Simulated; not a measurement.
# O3LaV, r2SCAN +U: a self-consistent calculation at fixed positions

Program: an electronic-structure code (development build), plane waves with its own PAW datasets. The cell is strained, with displaced atoms. It was generated, and needn't be a real material.

## Input

Lengths are in Å, energies in eV and positions fractional. Keys for the starting density, mixing and convergence are left out.

```yaml
crystal:
  lattice:
    - [3.937278, 0.04488, -0.175727]
    - [0.04488, 3.936176, -0.040191]
    - [-0.175727, -0.040191, 4.019789]
  atoms:
    - { symbol: O, position: [0.549482, 0.425235, 0.947219] }
    - { symbol: O, position: [0.03196, 0.517615, 0.481772] }
    - { symbol: O, position: [0.471631, 0.966902, 0.511842] }
    - { symbol: La, position: [0.068865, 0.009842, 0.012345] }
    - { symbol: V, position: [0.478378, 0.545945, 0.516967] }
kpoints:
  mp_grid: { grid: [5, 5, 5], shift: [0.5, 0.5, 0.0] }
magnetization:
  spin_polarized: true
scf:
  occupations: { method: fermi_dirac }
hamiltonian:
  pseudopotentials: { kind: paw }
  xc: r2scan
  hubbard:
    projectors: all-electron-ortho-atomic
    sites: [{ species: V, l: d, u: 4.75, j: 0.94 }]
basis:
  ecutwfc: 500
```

## Result

- Free energy: -10891.3876 eV per cell, -2178.2775 eV per atom (its zero depends on the PAW datasets)
- Energy extrapolated to zero smearing: -10891.3876 eV per cell
- Valence electrons: 42
- k-points at the start of the run: 63
- Spin: collinear
- Total spin moment of the cell: about 2.0 μB

Electrons near each atom are the smooth valence density's integral over a sphere (radii in Å: O 0.95, La 1.40, V 1.40). The spheres may overlap, only waves up to 11 Å⁻¹ are summed, and the values aren't ionic charges. The spin moments are the program's own, from other spheres that don't overlap.

| Atom | Electrons | Spin moment, μB |
|---|---|---|
| O 1 | 5.79 | 0.02 |
| O 2 | 5.82 | 0.03 |
| O 3 | 5.91 | 0.02 |
| La 4 | 8.11 | 0.03 |
| V 5 | 14.14 | 1.23 |

Eigenvalues of the Hubbard occupation matrices (spin up; spin down):

- V 5 3d: 0.14 0.22 0.26 0.96 0.98; 0.09 0.10 0.13 0.22 0.25

Long-wave Fourier components of the smooth valence density, as the integral over the cell of the density times exp(-iG·r), in electrons:

| h k l | d, Å | Re | Im |
|---|---|---|---|
| 0 0 1 | 4.007 | -9.34 | 2.08 |
| 0 1 0 | 3.935 | -8.29 | 1.68 |
| 1 0 0 | 3.925 | -9.31 | -4.12 |
| 1 0 -1 | 2.936 | 8.03 | 5.90 |
| 0 1 -1 | 2.834 | 7.10 | -4.25 |
| 1 1 0 | 2.809 | 7.02 | -2.53 |
| 0 1 1 | 2.782 | 7.75 | -7.24 |
| 1 -1 0 | 2.749 | 4.75 | -0.56 |
| 1 0 1 | 2.689 | 6.21 | -0.65 |
| 1 1 -1 | 2.388 | 6.01 | -1.25 |
| 1 -1 -1 | 2.320 | 5.34 | -8.05 |
| 1 1 1 | 2.222 | 5.35 | 2.65 |
| 1 -1 1 | 2.218 | 5.86 | -4.76 |
| 0 0 2 | 2.004 | 15.5 | 0.72 |

This state isn't known to be the ground state.
